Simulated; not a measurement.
# Cs2Co2Cl6, PBE +U: a self-consistent calculation at fixed positions

Program: an electronic-structure code (development build), plane waves with its own PAW datasets. The cell matches entry 1539115 of the Crystallography Open Database, at 1.032 times its volume per atom.

## Input

Lengths are in Å, energies in eV and positions fractional. Keys for the starting density, mixing and convergence are left out.

```yaml
crystal:
  lattice:
    - [7.277352, 0.0, 0.0]
    - [-3.638676, 6.302373, 0.0]
    - [0.0, 0.0, 6.09469]
  atoms:
    - { symbol: Cs, position: [0.3333, 0.6667, 0.75] }
    - { symbol: Cs, position: [0.6666, 0.3333, 0.25] }
    - { symbol: Co, position: [0.0, 0.0, 0.0], spin: 3.0 }
    - { symbol: Co, position: [0.0, 0.0, 0.5], spin: -3.0 }
    - { symbol: Cl, position: [0.1545, 0.8455, 0.25] }
    - { symbol: Cl, position: [0.309, 0.1545, 0.75] }
    - { symbol: Cl, position: [0.1545, 0.309, 0.25] }
    - { symbol: Cl, position: [0.8455, 0.1545, 0.75] }
    - { symbol: Cl, position: [0.691, 0.8455, 0.25] }
    - { symbol: Cl, position: [0.8455, 0.691, 0.75] }
kpoints:
  mp_grid: { grid: [3, 3, 3], shift: [0.0, 0.0, 0.5] }
magnetization:
  spin_polarized: true
scf:
  occupations: { method: fermi_dirac }
hamiltonian:
  pseudopotentials: { kind: paw }
  xc: pbe
  hubbard:
    projectors: all-electron-ortho-atomic
    sites:
      - { species: Co, l: d, u_eff: 3.83 }
      - { species: Cl, l: p, u_eff: 0.0 }
    v: [{ species: [Co, Cl], l: [d, p], v: 0.29, r_cut: 2.967 }]
basis:
  ecutwfc: 420
```

## Result

- Free energy: -28081.4918 eV per cell, -2808.1492 eV per atom (its zero depends on the PAW datasets)
- Energy extrapolated to zero smearing: -28081.4918 eV per cell
- Valence electrons: 94
- k-points at the start of the run: 14 (the crystal's symmetry wasn't imposed)
- Spin: collinear
- Total spin moment of the cell: about 0.0 μB

Electrons near each atom are the smooth valence density's integral over a sphere (radii in Å: Cs 1.40, Co 1.39, Cl 1.28). The spheres may overlap, only waves up to 11 Å⁻¹ are summed, and the values aren't ionic charges. The spin moments are the program's own, from other spheres that don't overlap.

| Atom | Electrons | Spin moment, μB |
|---|---|---|
| Cs 1 | 6.66 | 0.00 |
| Cs 2 | 6.66 | 0.00 |
| Co 3 | 16.08 | 2.62 |
| Co 4 | 16.08 | -2.62 |
| Cl 5 | 6.25 | 0.00 |
| Cl 6 | 6.25 | 0.00 |
| Cl 7 | 6.25 | 0.00 |
| Cl 8 | 6.25 | 0.00 |
| Cl 9 | 6.25 | 0.00 |
| Cl 10 | 6.25 | 0.00 |

Long-wave Fourier components of the smooth valence density, as its integral over the cell times exp(-iG·r), in electrons:

| h k l | d, Å | Re | Im |
|---|---|---|---|
| 0 1 0 | 6.302 | 33.6 | 0.00 |
| 1 0 0 | 6.302 | 33.6 | 0.00 |
| 1 -1 0 | 6.302 | 33.6 | 0.00 |
| 0 1 1 | 4.381 | -1.55 | 0.00 |
| 0 1 -1 | 4.381 | 1.56 | 0.00 |
| 1 0 1 | 4.381 | 1.54 | 0.00 |
| 1 0 -1 | 4.381 | -1.56 | 0.00 |
| 1 -1 1 | 4.381 | -1.53 | 0.00 |
| 1 -1 -1 | 4.381 | 1.53 | 0.00 |
| 1 1 0 | 3.639 | 26.8 | 0.00 |
| 1 -2 0 | 3.639 | 26.7 | 0.00 |
| 2 -1 0 | 3.639 | 26.7 | 0.01 |
| 0 2 0 | 3.151 | 11.1 | 0.00 |
| 2 0 0 | 3.151 | 11.1 | 0.00 |

This state isn't known to be the ground state.
